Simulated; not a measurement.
# Cm2Cl6, PBE: a self-consistent calculation at fixed positions

Program: an electronic-structure code (development build), plane waves with its own PAW datasets. The cell is strained, with displaced atoms. It was generated, and needn't be a real material.

## Input

Lengths are in Å, energies in eV and positions fractional. Keys for the starting density, mixing and convergence are left out.

```yaml
crystal:
  lattice:
    - [3.892458, 6.456232, 0.206109]
    - [-3.850678, 6.43211, 0.165903]
    - [0.022817, 0.121891, 4.113398]
  atoms:
    - { symbol: Cm, position: [0.344408, 0.318536, 0.248755] }
    - { symbol: Cm, position: [0.661884, 0.672917, 0.768412] }
    - { symbol: Cl, position: [0.395941, 0.921799, 0.200676] }
    - { symbol: Cl, position: [0.084104, 0.292569, 0.735197] }
    - { symbol: Cl, position: [0.707304, 0.39658, 0.261785] }
    - { symbol: Cl, position: [0.618467, 0.07791, 0.752074] }
    - { symbol: Cl, position: [0.913792, 0.691165, 0.228396] }
    - { symbol: Cl, position: [0.317381, 0.606129, 0.769823] }
kpoints:
  mp_grid: { grid: [3, 3, 5], shift: [0.0, 0.5, 0.5] }
magnetization:
  spin_polarized: false
scf:
  occupations: { method: fermi_dirac }
  lower_state_search: "off"
hamiltonian:
  pseudopotentials: { kind: paw }
  xc: pbe
basis:
  ecutwfc: 420
```

## Result

- Free energy: -38871.6675 eV per cell, -4858.9584 eV per atom (its zero depends on the PAW datasets)
- Energy extrapolated to zero smearing: -38870.8773 eV per cell
- Valence electrons: 78
- k-points at the start of the run: 23
- Spin: not polarised

Electrons near each atom are the smooth valence density's integral over a sphere (radii in Å: Cm 1.40, Cl 1.28). The spheres may overlap, only waves up to 11 Å⁻¹ are summed, and the values aren't ionic charges.

| Atom | Electrons |
|---|---|
| Cm 1 | 15.28 |
| Cm 2 | 15.32 |
| Cl 3 | 6.25 |
| Cl 4 | 6.20 |
| Cl 5 | 6.23 |
| Cl 6 | 6.23 |
| Cl 7 | 6.21 |
| Cl 8 | 6.22 |

Long-wave Fourier components of the smooth valence density, as its integral over the cell times exp(-iG·r), in electrons:

| h k l | d, Å | Re | Im |
|---|---|---|---|
| 1 0 0 | 6.652 | -19.4 | 1.15 |
| 0 1 0 | 6.618 | -16.1 | -0.46 |
| 1 1 0 | 6.436 | -18.9 | -1.33 |
| 0 0 1 | 4.108 | 3.55 | 0.15 |
| 1 -1 0 | 3.871 | 13.7 | -0.59 |
| 2 1 0 | 3.762 | 13.5 | -0.95 |
| 1 2 0 | 3.744 | 11.7 | 1.25 |
| 1 1 1 | 3.558 | 11.0 | 0.03 |
| 1 0 1 | 3.558 | -13.4 | -0.10 |
| 0 1 1 | 3.524 | -12.6 | 3.26 |
| 0 1 -1 | 3.458 | 13.0 | 2.91 |
| 1 0 -1 | 3.436 | 9.51 | 0.07 |
| 1 1 -1 | 3.374 | -12.9 | -2.13 |
| 2 0 0 | 3.326 | -9.41 | 1.21 |

This state isn't known to be the ground state.
